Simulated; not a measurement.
# F6RbKO, PBE: a self-consistent calculation at fixed positions

Program: an electronic-structure code (development build), plane waves with its own PAW datasets. The cell is a crystal's, with a point defect. It was generated, and needn't be a real material.

## Input

Lengths are in Å, energies in eV and positions fractional. Keys for the starting density, mixing and convergence are left out.

```yaml
crystal:
  lattice:
    - [0.026293, 4.199426, 4.197955]
    - [4.229061, 0.007744, 4.216504]
    - [4.204079, 4.192993, 0.032726]
  atoms:
    - { symbol: F, position: [0.849711, 0.147743, 0.177158] }
    - { symbol: F, position: [0.214317, 0.800936, 0.186337] }
    - { symbol: F, position: [0.197665, 0.84043, 0.771489] }
    - { symbol: F, position: [0.792983, 0.220473, 0.821728] }
    - { symbol: F, position: [0.206658, 0.180098, 0.808552] }
    - { symbol: F, position: [0.797101, 0.823048, 0.155995] }
    - { symbol: Rb, position: [0.254471, 0.269911, 0.250675] }
    - { symbol: K, position: [0.74446, 0.748848, 0.74529] }
    - { symbol: O, position: [0.024565, 0.990171, 0.009614] }
kpoints:
  mp_grid: { grid: [4, 4, 4], shift: [0.0, 0.5, 0.0] }
magnetization:
  spin_polarized: false
scf:
  occupations: { method: methfessel_paxton, width: 0.0222 }
  lower_state_search: "off"
hamiltonian:
  pseudopotentials: { kind: paw }
  xc: pbe
basis:
  ecutwfc: 420
```

## Result

- Free energy: -10210.4774 eV per cell, -1134.4975 eV per atom (its zero depends on the PAW datasets)
- Energy extrapolated to zero smearing: -10210.4774 eV per cell
- Valence electrons: 66
- k-points at the start of the run: 32
- Spin: not polarised

Electrons near each atom are the smooth valence density's integral over a sphere (radii in Å: F 0.96, Rb 1.40, K 1.40, O 0.95). The spheres may overlap, only waves up to 11 Å⁻¹ are summed, and the values aren't ionic charges.

| Atom | Electrons |
|---|---|
| F 1 | 6.87 |
| F 2 | 6.67 |
| F 3 | 6.69 |
| F 4 | 6.62 |
| F 5 | 6.66 |
| F 6 | 6.63 |
| Rb 7 | 7.46 |
| K 8 | 7.80 |
| O 9 | 5.69 |

Long-wave Fourier components of the smooth valence density, as its integral over the cell times exp(-iG·r), in electrons:

| h k l | d, Å | Re | Im |
|---|---|---|---|
| 1 1 1 | 4.870 | 20.0 | -0.90 |
| 0 1 0 | 4.858 | 20.1 | 0.96 |
| 1 0 0 | 4.830 | 16.9 | -1.29 |
| 0 0 1 | 4.820 | 19.5 | 1.55 |
| 0 1 1 | 4.203 | 9.36 | -0.78 |
| 1 0 1 | 4.192 | 6.89 | 0.69 |
| 1 1 0 | 4.191 | 7.78 | -2.09 |
| 1 2 1 | 2.986 | 9.44 | -4.08 |
| 2 1 1 | 2.969 | 5.69 | -1.93 |
| 1 1 2 | 2.969 | 8.00 | 0.56 |
| 1 -1 0 | 2.968 | 8.94 | 0.14 |
| 0 1 -1 | 2.959 | 8.18 | -0.32 |
| 1 0 -1 | 2.950 | 8.30 | 2.87 |
| 1 2 2 | 2.543 | 0.18 | -2.36 |

This state isn't known to be the ground state.
